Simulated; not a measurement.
# AgCs3F6, r2SCAN: a self-consistent calculation at fixed positions

Program: an electronic-structure code (development build), plane waves with its own PAW datasets. The cell is a slab in vacuum. It was generated, and needn't be a real material.

## Input

Lengths are in Å, energies in eV and positions fractional. Keys for the starting density, mixing and convergence are left out.

```yaml
crystal:
  lattice:
    - [6.529149, 0.0, 0.0]
    - [-3.39545, -5.576233, 0.0]
    - [0.0, 0.0, 20.97004934]
  atoms:
    - { symbol: Ag, position: [0.205162, 0.78044, 0.53041369] }
    - { symbol: Cs, position: [0.538839, 0.459565, 0.40534001] }
    - { symbol: Cs, position: [0.53883, 0.452962, 0.59465999] }
    - { symbol: Cs, position: [0.871806, 0.122846, 0.47081477] }
    - { symbol: F, position: [0.349712, 0.078774, 0.47886012] }
    - { symbol: F, position: [0.066619, 0.505052, 0.58398091] }
    - { symbol: F, position: [0.486006, 0.924134, 0.58436302] }
    - { symbol: F, position: [0.918674, 0.646196, 0.47650459] }
    - { symbol: F, position: [0.057911, 0.936652, 0.58632973] }
    - { symbol: F, position: [0.354914, 0.651268, 0.47889783] }
kpoints:
  mp_grid: { grid: [3, 3, 1], shift: [0.0, 0.0, 0.0] }
magnetization:
  spin_polarized: false
scf:
  occupations: { method: fermi_dirac }
  lower_state_search: "off"
hamiltonian:
  pseudopotentials: { kind: paw }
  xc: r2scan
efield:
  axis: 3
  dipole_correction: true
basis:
  ecutwfc: 500
```

## Result

- Free energy: -29522.8918 eV per cell, -2952.2892 eV per atom (its zero depends on the PAW datasets)
- Energy extrapolated to zero smearing: -29522.7594 eV per cell
- Valence electrons: 88
- k-points at the start of the run: 5
- Spin: not polarised

Electrons near each atom are the smooth valence density's integral over a sphere (radii in Å: Ag 1.40, Cs 1.40, F 0.96). The spheres may overlap, only waves up to 11 Å⁻¹ are summed, and the values aren't ionic charges.

| Atom | Electrons |
|---|---|
| Ag 1 | 18.87 |
| Cs 2 | 6.72 |
| Cs 3 | 6.67 |
| Cs 4 | 6.67 |
| F 5 | 6.74 |
| F 6 | 6.71 |
| F 7 | 6.70 |
| F 8 | 6.75 |
| F 9 | 6.67 |
| F 10 | 6.77 |

Long-wave Fourier components of the smooth valence density, as its integral over the cell times exp(-iG·r), in electrons:

| h k l | d, Å | Re | Im |
|---|---|---|---|
| 0 0 1 | 20.970 | -80.5 | 9.98 |
| 0 0 2 | 10.485 | 60.6 | -16.7 |
| 0 0 3 | 6.990 | -35.7 | 17.9 |
| 1 -1 0 | 5.692 | -15.0 | -13.9 |
| 1 0 0 | 5.577 | 0.32 | -21.4 |
| 0 1 0 | 5.576 | -1.00 | 21.8 |
| 1 -1 1 | 5.493 | 17.0 | 6.61 |
| 1 -1 -1 | 5.493 | 14.1 | 18.8 |
| 1 0 1 | 5.389 | 4.23 | 24.1 |
| 1 0 -1 | 5.389 | -7.17 | 17.4 |
| 0 1 1 | 5.389 | -5.78 | -18.1 |
| 0 1 -1 | 5.389 | 5.36 | -24.3 |
| 0 0 4 | 5.242 | 13.5 | -13.4 |
| 1 -1 2 | 5.002 | -19.3 | 1.16 |

This state isn't known to be the ground state.
